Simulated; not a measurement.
# PdIrF6, PBE: a self-consistent calculation at fixed positions

Program: an electronic-structure code (development build), plane waves with its own PAW datasets. The cell is a known structure type with other elements put in, then strained and with its atoms displaced. It was generated, and needn't be a real material.

## Input

Lengths are in Å, energies in eV and positions fractional. Keys for the starting density, mixing and convergence are left out.

```yaml
crystal:
  lattice:
    - [5.07723, -0.134857, 0.036313]
    - [-2.655404, 4.174487, 0.02119]
    - [0.112255, -2.695001, 4.713754]
  atoms:
    - { symbol: Pd, position: [0.98886, 0.924165, 0.958686] }
    - { symbol: Ir, position: [0.510617, 0.00813, 0.52623] }
    - { symbol: F, position: [0.28938, 0.150244, 0.729738] }
    - { symbol: F, position: [0.54573, 0.856165, 0.730929] }
    - { symbol: F, position: [0.873213, 0.439012, 0.759972] }
    - { symbol: F, position: [0.650241, 0.721282, 0.204492] }
    - { symbol: F, position: [0.444604, 0.141247, 0.238356] }
    - { symbol: F, position: [0.054443, 0.487685, 0.246827] }
kpoints:
  mp_grid: { grid: [5, 5, 4], shift: [0.5, 0.5, 0.5] }
magnetization:
  spin_polarized: false
scf:
  occupations: { method: fermi_dirac }
  lower_state_search: "off"
hamiltonian:
  pseudopotentials: { kind: paw }
  xc: pbe
basis:
  ecutwfc: 420
```

## Result

- Free energy: -23748.2462 eV per cell, -2968.5308 eV per atom (its zero depends on the PAW datasets)
- Energy extrapolated to zero smearing: -23748.1443 eV per cell
- Valence electrons: 77
- k-points at the start of the run: 50
- Spin: not polarised

Electrons near each atom are the smooth valence density's integral over a sphere (radii in Å: Pd 1.40, Ir 1.40, F 0.96). The spheres may overlap, only waves up to 11 Å⁻¹ are summed, and the values aren't ionic charges.

| Atom | Electrons |
|---|---|
| Pd 1 | 17.22 |
| Ir 2 | 17.75 |
| F 3 | 6.85 |
| F 4 | 6.98 |
| F 5 | 6.94 |
| F 6 | 6.65 |
| F 7 | 6.68 |
| F 8 | 6.63 |

Long-wave Fourier components of the smooth valence density, as its integral over the cell times exp(-iG·r), in electrons:

| h k l | d, Å | Re | Im |
|---|---|---|---|
| 0 0 1 | 4.739 | 2.51 | 5.79 |
| 1 -1 0 | 4.221 | -5.57 | -7.49 |
| 1 0 0 | 4.062 | -4.99 | 2.76 |
| 0 1 -1 | 3.921 | -2.82 | -2.09 |
| 1 -1 1 | 3.761 | 25.9 | -5.39 |
| 1 0 -1 | 3.588 | 23.3 | 0.21 |
| 0 1 0 | 3.583 | 21.1 | 3.84 |
| 1 -1 -1 | 2.767 | 17.4 | -3.86 |
| 1 0 1 | 2.747 | 19.0 | 3.44 |
| 0 1 -2 | 2.661 | 17.8 | 5.82 |
| 2 -1 0 | 2.535 | 3.98 | -4.91 |
| 1 -2 1 | 2.464 | 0.42 | -4.93 |
| 1 -1 2 | 2.395 | 8.31 | 2.84 |
| 0 0 2 | 2.369 | -11.6 | -2.92 |

This state isn't known to be the ground state.
